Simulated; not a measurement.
# F6LiVW2, r2SCAN +U: a self-consistent calculation at fixed positions

Program: an electronic-structure code (development build), plane waves with its own PAW datasets. The cell is a known structure type with other elements put in, at an estimated volume. It was generated, and needn't be a real material.

## Input

Lengths are in Å, energies in eV and positions fractional. Keys for the starting density, mixing and convergence are left out.

```yaml
crystal:
  lattice:
    - [0.0, 3.70132261, 3.70132261]
    - [3.70132261, 0.0, 3.70132261]
    - [3.70132261, 3.70132261, 0.0]
  atoms:
    - { symbol: F, position: [0.77, 0.23, 0.23] }
    - { symbol: F, position: [0.23, 0.77, 0.23] }
    - { symbol: F, position: [0.23, 0.77, 0.77] }
    - { symbol: F, position: [0.77, 0.23, 0.77] }
    - { symbol: F, position: [0.23, 0.23, 0.77] }
    - { symbol: F, position: [0.77, 0.77, 0.23] }
    - { symbol: Li, position: [0.5, 0.5, 0.5] }
    - { symbol: V, position: [0.0, 0.0, 0.0], spin: 2.0 }
    - { symbol: W, position: [0.25, 0.25, 0.25], spin: 1.0 }
    - { symbol: W, position: [0.75, 0.75, 0.75], spin: 1.0 }
kpoints:
  mp_grid: { grid: [4, 4, 4], shift: [0.0, 0.0, 0.0] }
magnetization:
  spin_polarized: true
scf:
  occupations: { method: methfessel_paxton, width: 0.0612 }
hamiltonian:
  pseudopotentials: { kind: paw }
  xc: r2scan
  hubbard:
    projectors: all-electron-ortho-atomic
    sites: [{ species: V, l: d, u_eff: 1.86 }]
basis:
  ecutwfc: 500
```

## Result

- Free energy: -28763.1532 eV per cell, -2876.3153 eV per atom (its zero depends on the PAW datasets)
- Energy extrapolated to zero smearing: -28763.1529 eV per cell
- Valence electrons: 86
- k-points at the start of the run: 36 (the crystal's symmetry wasn't imposed)
- Spin: collinear
- Total spin moment of the cell: about 2.0 μB

Electrons near each atom are the smooth valence density's integral over a sphere (radii in Å: F 0.96, Li 1.40, V 1.40, W 1.40). The spheres may overlap, only waves up to 11 Å⁻¹ are summed, and the values aren't ionic charges. The spin moments are the program's own, from other spheres that don't overlap.

| Atom | Electrons | Spin moment, μB |
|---|---|---|
| F 1 | 6.90 | 0.03 |
| F 2 | 6.90 | 0.01 |
| F 3 | 6.90 | 0.03 |
| F 4 | 6.90 | 0.01 |
| F 5 | 6.90 | 0.01 |
| F 6 | 6.90 | 0.01 |
| Li 7 | 3.65 | 0.00 |
| V 8 | 16.98 | 1.31 |
| W 9 | 12.19 | -3.12 |
| W 10 | 12.20 | 3.15 |

Eigenvalues of the Hubbard occupation matrices (spin up; spin down):

- V 8 3d: 0.18 0.22 0.25 0.97 0.97; 0.11 0.11 0.13 0.22 0.22

Long-wave Fourier components of the smooth valence density, as its integral over the cell times exp(-iG·r), in electrons:

| h k l | d, Å | Re | Im |
|---|---|---|---|
| 0 0 1 | 4.274 | 12.5 | 0.00 |
| 0 1 0 | 4.274 | 12.5 | 0.00 |
| 1 0 0 | 4.274 | 12.5 | 0.00 |
| 1 1 1 | 4.274 | 12.5 | 0.00 |
| 0 1 1 | 3.701 | 5.59 | 0.00 |
| 1 0 1 | 3.701 | 5.67 | 0.00 |
| 1 1 0 | 3.701 | 5.67 | 0.00 |
| 0 1 -1 | 2.617 | 12.6 | 0.00 |
| 1 0 -1 | 2.617 | 12.5 | 0.00 |
| 1 1 2 | 2.617 | 12.5 | 0.00 |
| 1 2 1 | 2.617 | 12.5 | 0.00 |
| 1 -1 0 | 2.617 | 12.5 | 0.00 |
| 2 1 1 | 2.617 | 12.6 | 0.00 |
| 0 1 2 | 2.232 | 3.85 | 0.01 |

This state isn't known to be the ground state.
